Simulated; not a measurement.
# Hg4NaCl2O2, r2SCAN: a self-consistent calculation at fixed positions

Program: an electronic-structure code (development build), plane waves with its own PAW datasets. The cell is a stack of two films. It was generated, and needn't be a real material.

## Input

Lengths are in Å, energies in eV and positions fractional. Keys for the starting density, mixing and convergence are left out.

```yaml
crystal:
  lattice:
    - [3.660107, -0.006195, 0.000466]
    - [0.007745, -4.586438, -0.002414]
    - [0.001464, 0.006067, 11.530932]
  atoms:
    - { symbol: Hg, position: [0.422413, 0.309316, 0.328239] }
    - { symbol: Hg, position: [0.395641, 0.296683, 0.065588] }
    - { symbol: Na, position: [0.906028, 0.814033, 0.193164] }
    - { symbol: Cl, position: [0.630713, 0.066563, 0.91992] }
    - { symbol: Cl, position: [0.154784, 0.565728, 0.767496] }
    - { symbol: O, position: [0.149616, 0.073035, 0.560273] }
    - { symbol: O, position: [0.642212, 0.560154, 0.556897] }
    - { symbol: Hg, position: [0.629598, 0.065601, 0.664318] }
    - { symbol: Hg, position: [0.140792, 0.568438, 0.453374] }
kpoints:
  mp_grid: { grid: [5, 4, 2], shift: [0.0, 0.0, 0.0] }
magnetization:
  spin_polarized: false
scf:
  occupations: { method: gaussian, width: 0.0986 }
  lower_state_search: "off"
hamiltonian:
  pseudopotentials: { kind: paw }
  xc: r2scan
basis:
  ecutwfc: 500
```

## Result

- Free energy: -60096.2309 eV per cell, -6677.3590 eV per atom (its zero depends on the PAW datasets)
- Energy extrapolated to zero smearing: -60096.2020 eV per cell
- Valence electrons: 115
- k-points at the start of the run: 22
- Spin: not polarised

Electrons near each atom are the smooth valence density's integral over a sphere (radii in Å: Hg 1.40, Na 1.40, Cl 1.28, O 0.95). The spheres may overlap, only waves up to 11 Å⁻¹ are summed, and the values aren't ionic charges.

| Atom | Electrons |
|---|---|
| Hg 1 | 19.02 |
| Hg 2 | 18.75 |
| Na 3 | 8.19 |
| Cl 4 | 6.35 |
| Cl 5 | 6.09 |
| O 6 | 5.50 |
| O 7 | 5.48 |
| Hg 8 | 18.38 |
| Hg 9 | 19.06 |

Long-wave Fourier components of the smooth valence density, as its integral over the cell times exp(-iG·r), in electrons:

| h k l | d, Å | Re | Im |
|---|---|---|---|
| 0 0 1 | 11.531 | -21.2 | -7.58 |
| 0 0 2 | 5.766 | 8.00 | -10.4 |
| 0 1 0 | 4.586 | -7.81 | -23.5 |
| 0 1 -1 | 4.263 | 15.5 | -26.7 |
| 0 1 1 | 4.260 | 3.33 | 9.42 |
| 0 0 3 | 3.844 | 12.7 | -10.6 |
| 1 0 0 | 3.660 | -19.6 | -13.0 |
| 0 1 -2 | 3.591 | -10.6 | 17.3 |
| 0 1 2 | 3.587 | -15.2 | -21.3 |
| 1 0 1 | 3.489 | -23.2 | 4.32 |
| 1 0 -1 | 3.488 | 7.39 | 4.09 |
| 1 0 2 | 3.090 | 16.2 | -7.79 |
| 1 0 -2 | 3.090 | -11.1 | -18.0 |
| 0 1 -3 | 2.947 | 17.7 | -48.5 |

This state isn't known to be the ground state.
